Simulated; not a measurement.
# Sr4H4Si4Ga4, a composed functional: a self-consistent calculation at fixed positions

Program: an electronic-structure code (development build), plane waves with its own PAW datasets. The cell is a slab in vacuum. It was generated, and needn't be a real material.

## Input

Lengths are in Å, energies in eV and positions fractional. Keys for the starting density, mixing and convergence are left out.

```yaml
crystal:
  lattice:
    - [4.025108, 0.0, 0.0]
    - [-2.140774, 3.615521, 0.0]
    - [0.0, 0.0, 36.19681948]
  atoms:
    - { symbol: Sr, position: [0.009459, 0.009107, 0.2529461] }
    - { symbol: Sr, position: [0.958756, 0.993785, 0.39939823] }
    - { symbol: Sr, position: [0.928618, 0.998598, 0.54339333] }
    - { symbol: Sr, position: [0.899488, 0.99463, 0.68820404] }
    - { symbol: H, position: [0.673204, 0.341643, 0.23482726] }
    - { symbol: H, position: [0.632209, 0.337668, 0.38109562] }
    - { symbol: H, position: [0.622943, 0.35177, 0.5263075] }
    - { symbol: H, position: [0.584895, 0.320642, 0.66951357] }
    - { symbol: Si, position: [0.311105, 0.660132, 0.32116505] }
    - { symbol: Si, position: [0.280145, 0.671559, 0.46376741] }
    - { symbol: Si, position: [0.239679, 0.684974, 0.60756153] }
    - { symbol: Si, position: [0.214012, 0.64798, 0.75177637] }
    - { symbol: Ga, position: [0.64114, 0.314866, 0.33267758] }
    - { symbol: Ga, position: [0.622366, 0.340138, 0.4788177] }
    - { symbol: Ga, position: [0.583487, 0.329494, 0.62139973] }
    - { symbol: Ga, position: [0.542521, 0.331636, 0.76517274] }
kpoints:
  mp_grid: { grid: [5, 5, 1], shift: [0.0, 0.0, 0.0] }
magnetization:
  spin_polarized: false
scf:
  occupations: { method: fermi_dirac }
  lower_state_search: "off"
hamiltonian:
  pseudopotentials: { kind: paw }
  xc: { exchange: r2scan, correlation: pbe }
efield:
  axis: 3
  dipole_correction: true
basis:
  ecutwfc: 500
```

## Result

- Free energy: -32005.0714 eV per cell, -2000.3170 eV per atom (its zero depends on the PAW datasets)
- Energy extrapolated to zero smearing: -32005.0565 eV per cell
- Valence electrons: 112
- k-points at the start of the run: 13
- Spin: not polarised

Electrons near each atom are the smooth valence density's integral over a sphere (radii in Å: Sr 1.40, H 0.66, Si 1.40, Ga 1.40). The spheres may overlap, only waves up to 11 Å⁻¹ are summed, and the values aren't ionic charges.

| Atom | Electrons |
|---|---|
| Sr 1 | 7.99 |
| Sr 2 | 8.02 |
| Sr 3 | 8.03 |
| Sr 4 | 8.02 |
| H 5 | 0.65 |
| H 6 | 0.70 |
| H 7 | 0.71 |
| H 8 | 0.70 |
| Si 9 | 3.43 |
| Si 10 | 3.42 |
| Si 11 | 3.43 |
| Si 12 | 3.38 |
| Ga 13 | 12.33 |
| Ga 14 | 12.33 |
| Ga 15 | 12.32 |
| Ga 16 | 12.08 |

Long-wave Fourier components of the smooth valence density, as the integral over the cell of the density times exp(-iG·r), in electrons:

| h k l | d, Å | Re | Im |
|---|---|---|---|
| 0 0 1 | 36.197 | -59.7 | 6.30 |
| 0 0 2 | 18.098 | -14.0 | 2.56 |
| 0 0 3 | 12.066 | 14.2 | -5.02 |
| 0 0 4 | 9.049 | 11.8 | -6.40 |
| 0 0 5 | 7.239 | -3.33 | 4.13 |
| 0 0 6 | 6.033 | -1.96 | 13.8 |
| 0 0 7 | 5.171 | -19.0 | -16.9 |
| 0 0 8 | 4.525 | 18.7 | 4.38 |
| 0 0 9 | 4.022 | 7.86 | -0.42 |
| 0 0 10 | 3.620 | -8.19 | 1.09 |
| 0 1 0 | 3.615 | -2.12 | -31.6 |
| 0 1 1 | 3.598 | 4.87 | 9.95 |
| 0 1 -1 | 3.598 | -3.01 | 22.2 |
| 1 -1 0 | 3.569 | 9.49 | -30.8 |

This state isn't known to be the ground state.
